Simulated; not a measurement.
# LaGa6LiRu, r2SCAN: a self-consistent calculation at fixed positions

Program: an electronic-structure code (development build), plane waves with its own PAW datasets. The cell is a stack of two films. It was generated, and needn't be a real material.

## Input

Lengths are in Å, energies in eV and positions fractional. Keys for the starting density, mixing and convergence are left out.

```yaml
crystal:
  lattice:
    - [4.467767, 0.018703, -0.011484]
    - [0.018703, 4.503245, 0.021803]
    - [-0.024068, 0.045695, 9.350536]
  atoms:
    - { symbol: La, position: [0.39882, 0.201148, 0.379891] }
    - { symbol: Ga, position: [0.872688, 0.203497, 0.084916] }
    - { symbol: Ga, position: [0.326209, 0.71644, 0.069272] }
    - { symbol: Ga, position: [0.885325, 0.69328, 0.521432] }
    - { symbol: Ga, position: [0.813978, 0.698441, 0.205953] }
    - { symbol: Ga, position: [0.982796, 0.335679, 0.732736] }
    - { symbol: Ga, position: [0.46044, 0.782412, 0.714804] }
    - { symbol: Li, position: [0.468505, 0.253096, 0.901069] }
    - { symbol: Ru, position: [0.9934, 0.774888, 0.883556] }
kpoints:
  mp_grid: { grid: [4, 4, 2], shift: [0.5, 0.0, 0.5] }
magnetization:
  spin_polarized: false
scf:
  occupations: { method: fermi_dirac, width: 0.0205 }
  lower_state_search: "off"
hamiltonian:
  pseudopotentials: { kind: paw }
  xc: r2scan
basis:
  ecutwfc: 500
```

## Result

- Free energy: -35103.5838 eV per cell, -3900.3982 eV per atom (its zero depends on the PAW datasets)
- Energy extrapolated to zero smearing: -35103.5798 eV per cell
- Valence electrons: 108
- k-points at the start of the run: 16
- Spin: not polarised

Electrons near each atom are the smooth valence density's integral over a sphere (radii in Å: La 1.40, Ga 1.40, Li 1.40, Ru 1.40). The spheres may overlap, only waves up to 11 Å⁻¹ are summed, and the values aren't ionic charges.

| Atom | Electrons |
|---|---|
| La 1 | 8.07 |
| Ga 2 | 12.00 |
| Ga 3 | 12.20 |
| Ga 4 | 11.93 |
| Ga 5 | 12.14 |
| Ga 6 | 11.99 |
| Ga 7 | 11.89 |
| Li 8 | 2.79 |
| Ru 9 | 15.17 |

Long-wave Fourier components of the smooth valence density, as its integral over the cell times exp(-iG·r), in electrons:

| h k l | d, Å | Re | Im |
|---|---|---|---|
| 0 0 1 | 9.350 | 15.5 | 7.76 |
| 0 0 2 | 4.675 | -4.41 | -11.9 |
| 0 1 0 | 4.503 | -5.79 | 26.0 |
| 1 0 0 | 4.468 | 20.4 | 9.97 |
| 0 1 1 | 4.073 | -0.75 | 2.42 |
| 0 1 -1 | 4.042 | 7.66 | 4.67 |
| 1 0 -1 | 4.039 | -0.25 | -9.17 |
| 1 0 1 | 4.023 | 14.1 | 2.75 |
| 0 1 2 | 3.259 | 6.95 | 7.05 |
| 1 0 -2 | 3.238 | -4.15 | -3.31 |
| 0 1 -2 | 3.228 | -1.58 | -2.41 |
| 1 0 2 | 3.222 | 11.0 | -2.10 |
| 1 1 0 | 3.185 | -6.29 | -4.99 |
| 1 -1 0 | 3.158 | -7.48 | -0.77 |

This state isn't known to be the ground state.
